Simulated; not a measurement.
# Ni4Ce4, r2SCAN: a self-consistent calculation at fixed positions

Program: an electronic-structure code (development build), plane waves with its own PAW datasets. The cell is a known structure type with other elements put in, at an estimated volume. It was generated, and needn't be a real material.

## Input

Lengths are in Å, energies in eV and positions fractional. Keys for the starting density, mixing and convergence are left out.

```yaml
crystal:
  lattice:
    - [7.20988617, 0.0, 0.0]
    - [0.0, 4.54633578, 0.0]
    - [0.0, 0.0, 5.82440283]
  atoms:
    - { symbol: Ni, position: [0.03, 0.25, 0.63] }
    - { symbol: Ni, position: [0.47, 0.75, 0.13] }
    - { symbol: Ni, position: [0.53, 0.25, 0.87] }
    - { symbol: Ni, position: [0.97, 0.75, 0.37] }
    - { symbol: Ce, position: [0.18, 0.25, 0.124] }
    - { symbol: Ce, position: [0.32, 0.75, 0.624] }
    - { symbol: Ce, position: [0.68, 0.25, 0.376] }
    - { symbol: Ce, position: [0.82, 0.75, 0.876] }
kpoints:
  mp_grid: { grid: [3, 4, 3], shift: [0.5, 0.5, 0.5] }
magnetization:
  spin_polarized: false
scf:
  occupations: { method: fermi_dirac }
  lower_state_search: standard
hamiltonian:
  pseudopotentials: { kind: paw }
  xc: r2scan
basis:
  ecutwfc: 500
```

## Result

- Free energy: -49740.8496 eV per cell, -6217.6062 eV per atom (its zero depends on the PAW datasets)
- Energy extrapolated to zero smearing: -49740.4683 eV per cell
- Valence electrons: 120
- k-points at the start of the run: 8
- Spin: not polarised

Electrons near each atom are the smooth valence density's integral over a sphere (radii in Å: Ni 1.38, Ce 1.40). The spheres may overlap, only waves up to 11 Å⁻¹ are summed, and the values aren't ionic charges.

| Atom | Electrons |
|---|---|
| Ni 1 | 17.47 |
| Ni 2 | 17.47 |
| Ni 3 | 17.47 |
| Ni 4 | 17.47 |
| Ce 5 | 9.30 |
| Ce 6 | 9.30 |
| Ce 7 | 9.30 |
| Ce 8 | 9.30 |

Long-wave Fourier components of the smooth valence density, as the integral over the cell of the density times exp(-iG·r), in electrons:

| h k l | d, Å | Re | Im |
|---|---|---|---|
| 1 0 1 | 4.531 | -33.5 | 0.00 |
| 1 0 -1 | 4.531 | -33.5 | 0.00 |
| 2 0 0 | 3.605 | 39.9 | 0.00 |
| 0 1 1 | 3.584 | 26.6 | 0.00 |
| 0 1 -1 | 3.584 | -26.6 | 0.00 |
| 1 1 1 | 3.209 | -5.76 | 0.00 |
| 1 1 -1 | 3.209 | -5.76 | 0.00 |
| 1 -1 1 | 3.209 | 5.76 | 0.00 |
| 1 -1 -1 | 3.209 | 5.76 | 0.00 |
| 2 0 1 | 3.065 | 4.69 | 0.00 |
| 2 0 -1 | 3.065 | -4.69 | 0.00 |
| 0 0 2 | 2.912 | -3.40 | 0.00 |
| 2 1 0 | 2.825 | -31.9 | 0.00 |
| 2 -1 0 | 2.825 | 31.9 | 0.00 |

This state isn't known to be the ground state. Spin polarisation was switched off, and a magnetic state may lie much lower.
